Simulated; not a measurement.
# Ru4Ho2Si4, r2SCAN: a self-consistent calculation at fixed positions

Program: an electronic-structure code (development build), plane waves with its own PAW datasets. The cell matches entry 1539434 of the Crystallography Open Database, at 0.963 times its volume per atom.

## Input

Lengths are in Å, energies in eV and positions fractional. Keys for the starting density, mixing and convergence are left out.

```yaml
crystal:
  lattice:
    - [0.0, 0.0, 9.38626589]
    - [4.0720556, 0.0, 0.0]
    - [0.0, 4.0720556, 0.0]
  atoms:
    - { symbol: Ru, position: [0.25, 0.0, 0.5] }
    - { symbol: Ru, position: [0.75, 0.5, 0.0] }
    - { symbol: Ru, position: [0.25, 0.5, 0.0] }
    - { symbol: Ru, position: [0.75, 0.0, 0.5] }
    - { symbol: Ho, position: [0.0, 0.0, 0.0] }
    - { symbol: Ho, position: [0.5, 0.5, 0.5] }
    - { symbol: Si, position: [0.375, 0.0, 0.0] }
    - { symbol: Si, position: [0.875, 0.5, 0.5] }
    - { symbol: Si, position: [0.125, 0.5, 0.5] }
    - { symbol: Si, position: [0.625, 0.0, 0.0] }
kpoints:
  mp_grid: { grid: [2, 5, 5], shift: [0.0, 0.0, 0.0] }
magnetization:
  spin_polarized: true
scf:
  occupations: { method: fermi_dirac }
hamiltonian:
  pseudopotentials: { kind: paw }
  xc: r2scan
basis:
  ecutwfc: 500
```

## Result

- Free energy: -48792.3420 eV per cell, -4879.2342 eV per atom (its zero depends on the PAW datasets)
- Energy extrapolated to zero smearing: -48792.2528 eV per cell
- Valence electrons: 122
- k-points at the start of the run: 26 (the crystal's symmetry wasn't imposed)
- Spin: collinear
- Total spin moment of the cell: about 8.3 μB

Electrons near each atom are the smooth valence density's integral over a sphere (radii in Å: Ru 1.40, Ho 1.40, Si 1.40). The spheres may overlap, only waves up to 11 Å⁻¹ are summed, and the values aren't ionic charges. The spin moments are the program's own, from other spheres that don't overlap.

| Atom | Electrons | Spin moment, μB |
|---|---|---|
| Ru 1 | 15.63 | 0.02 |
| Ru 2 | 15.63 | 0.02 |
| Ru 3 | 15.63 | 0.02 |
| Ru 4 | 15.63 | 0.02 |
| Ho 5 | 18.81 | 4.01 |
| Ho 6 | 18.81 | 4.01 |
| Si 7 | 4.21 | 0.00 |
| Si 8 | 4.21 | 0.00 |
| Si 9 | 4.21 | 0.00 |
| Si 10 | 4.21 | 0.00 |

Long-wave Fourier components of the smooth valence density, as its integral over the cell times exp(-iG·r), in electrons:

| h k l | d, Å | Re | Im |
|---|---|---|---|
| 2 0 0 | 4.693 | -17.9 | 0.00 |
| 1 0 1 | 3.736 | 25.6 | 0.00 |
| 1 0 -1 | 3.736 | 25.6 | 0.00 |
| 1 1 0 | 3.736 | 25.6 | 0.00 |
| 1 -1 0 | 3.736 | 25.6 | 0.00 |
| 0 1 1 | 2.879 | -7.43 | 0.00 |
| 0 1 -1 | 2.879 | -7.43 | 0.00 |
| 3 0 1 | 2.481 | 24.6 | 0.00 |
| 3 0 -1 | 2.481 | 24.6 | 0.00 |
| 3 1 0 | 2.481 | 24.6 | 0.00 |
| 3 -1 0 | 2.481 | 24.6 | 0.00 |
| 2 1 1 | 2.454 | 53.9 | 0.00 |
| 2 1 -1 | 2.454 | 53.9 | 0.00 |
| 2 -1 1 | 2.454 | 53.9 | 0.00 |

This state isn't known to be the ground state. An open f shell has many self-consistent states, and a run often ends in a higher one.
